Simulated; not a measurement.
# CH3, PBE: a self-consistent calculation at fixed positions

Program: an electronic-structure code (development build), plane waves with its own PAW datasets. The system is an isolated atom, molecule or cluster in a periodic box.

## Input

Lengths are in Å, energies in eV and positions fractional. Keys for the starting density, mixing and convergence are left out.

```yaml
crystal:
  lattice:
    - [9.936695, 0.0, 0.0]
    - [0.0, 10.788461, 0.0]
    - [0.0, 0.0, 10.816243]
  atoms:
    - { symbol: C, position: [0.476773122, 0.484788492, 0.489496967], spin: 1.0 }
    - { symbol: H, position: [0.501803531, 0.578234443, 0.456126719], spin: 0.0 }
    - { symbol: H, position: [0.523226878, 0.473242861, 0.575813413], spin: 0.0 }
    - { symbol: H, position: [0.518336536, 0.421765557, 0.424186587], spin: 0.0 }
kpoints:
  mp_grid: { grid: [1, 1, 1], shift: [0.0, 0.0, 0.0] }
magnetization:
  spin_polarized: true
scf:
  occupations: { method: fermi_dirac }
hamiltonian:
  pseudopotentials: { kind: paw }
  xc: pbe
basis:
  ecutwfc: 420
```

## Result

- Free energy: -296.9087 eV per cell, -74.2272 eV per atom (its zero depends on the PAW datasets)
- Energy extrapolated to zero smearing: -296.9087 eV per cell
- Valence electrons: 7
- k-points at the start of the run: 1
- Spin: collinear
- Total spin moment of the cell: about 1.0 μB

Electrons near each atom are the smooth valence density's integral over a sphere (radii in Å: C 1.06, H 0.66). The spheres may overlap, only waves up to 11 Å⁻¹ are summed, and the values aren't ionic charges. The spin moments are the program's own, from other spheres that don't overlap.

| Atom | Electrons | Spin moment, μB |
|---|---|---|
| C 1 | 4.24 | 0.16 |
| H 2 | 0.86 | 0.00 |
| H 3 | 0.92 | 0.00 |
| H 4 | 0.90 | 0.00 |

Long-wave Fourier components of the smooth valence density, as its integral over the cell times exp(-iG·r), in electrons:

| h k l | d, Å | Re | Im |
|---|---|---|---|
| 0 0 1 | 10.816 | -6.48 | -0.51 |
| 0 1 0 | 10.789 | -6.48 | -0.53 |
| 1 0 0 | 9.937 | -6.60 | -0.36 |
| 0 1 1 | 7.638 | 5.97 | 0.89 |
| 0 1 -1 | 7.638 | 6.04 | 0.04 |
| 1 0 1 | 7.317 | 6.07 | 0.84 |
| 1 0 -1 | 7.317 | 6.16 | -0.12 |
| 1 1 0 | 7.309 | 6.12 | 0.85 |
| 1 -1 0 | 7.309 | 6.10 | -0.15 |
| 1 1 1 | 6.056 | -5.59 | -1.19 |
| 1 1 -1 | 6.056 | -5.75 | -0.37 |
| 1 -1 1 | 6.056 | -5.65 | -0.30 |
| 1 -1 -1 | 6.056 | -5.68 | 0.49 |
| 0 0 2 | 5.408 | 5.14 | 0.89 |

This state isn't known to be the ground state.
